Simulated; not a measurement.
# PrTl, PBE: a self-consistent calculation at fixed positions

Program: an electronic-structure code (development build), plane waves with its own PAW datasets. The cell is a known structure type with other elements put in, then strained and with its atoms displaced. It was generated, and needn't be a real material.

## Input

Lengths are in Å, energies in eV and positions fractional. Keys for the starting density, mixing and convergence are left out.

```yaml
crystal:
  lattice:
    - [0.000681, 3.164329, 3.154708]
    - [3.191667, -0.010758, 3.166147]
    - [3.187522, 3.171623, -0.006613]
  atoms:
    - { symbol: Pr, position: [0.999061, 0.998111, 0.00639] }
    - { symbol: Tl, position: [0.498881, 0.503083, 0.502516] }
kpoints:
  mp_grid: { grid: [5, 5, 5], shift: [0.5, 0.5, 0.0] }
magnetization:
  spin_polarized: false
scf:
  occupations: { method: fermi_dirac }
  lower_state_search: "off"
hamiltonian:
  pseudopotentials: { kind: paw }
  xc: pbe
basis:
  ecutwfc: 420
```

## Result

- Free energy: -18378.1917 eV per cell, -9189.0958 eV per atom (its zero depends on the PAW datasets)
- Energy extrapolated to zero smearing: -18377.9383 eV per cell
- Valence electrons: 26
- k-points at the start of the run: 63
- Spin: not polarised

Electrons near each atom are the smooth valence density's integral over a sphere (radii in Å: Pr 1.40, Tl 1.40). The spheres may overlap, only waves up to 11 Å⁻¹ are summed, and the values aren't ionic charges.

| Atom | Electrons |
|---|---|
| Pr 1 | 10.38 |
| Tl 2 | 11.46 |

Long-wave Fourier components of the smooth valence density, as its integral over the cell times exp(-iG·r), in electrons:

| h k l | d, Å | Re | Im |
|---|---|---|---|
| 0 1 0 | 3.677 | -1.25 | 0.25 |
| 0 0 1 | 3.670 | -1.26 | -0.15 |
| 1 1 1 | 3.660 | -1.26 | 0.08 |
| 1 0 0 | 3.659 | -1.26 | -0.02 |
| 0 1 1 | 3.189 | 13.3 | -0.43 |
| 1 0 1 | 3.173 | 13.2 | -0.27 |
| 1 1 0 | 3.164 | 13.2 | 0.01 |
| 1 -1 0 | 2.251 | 8.00 | 0.10 |
| 1 1 2 | 2.248 | 7.98 | -0.41 |
| 1 2 1 | 2.248 | 7.98 | -0.25 |
| 0 1 -1 | 2.247 | 7.97 | 0.16 |
| 1 0 -1 | 2.244 | 7.96 | 0.26 |
| 2 1 1 | 2.234 | 7.89 | -0.15 |
| 0 2 1 | 1.923 | -1.25 | 0.15 |

This state isn't known to be the ground state.
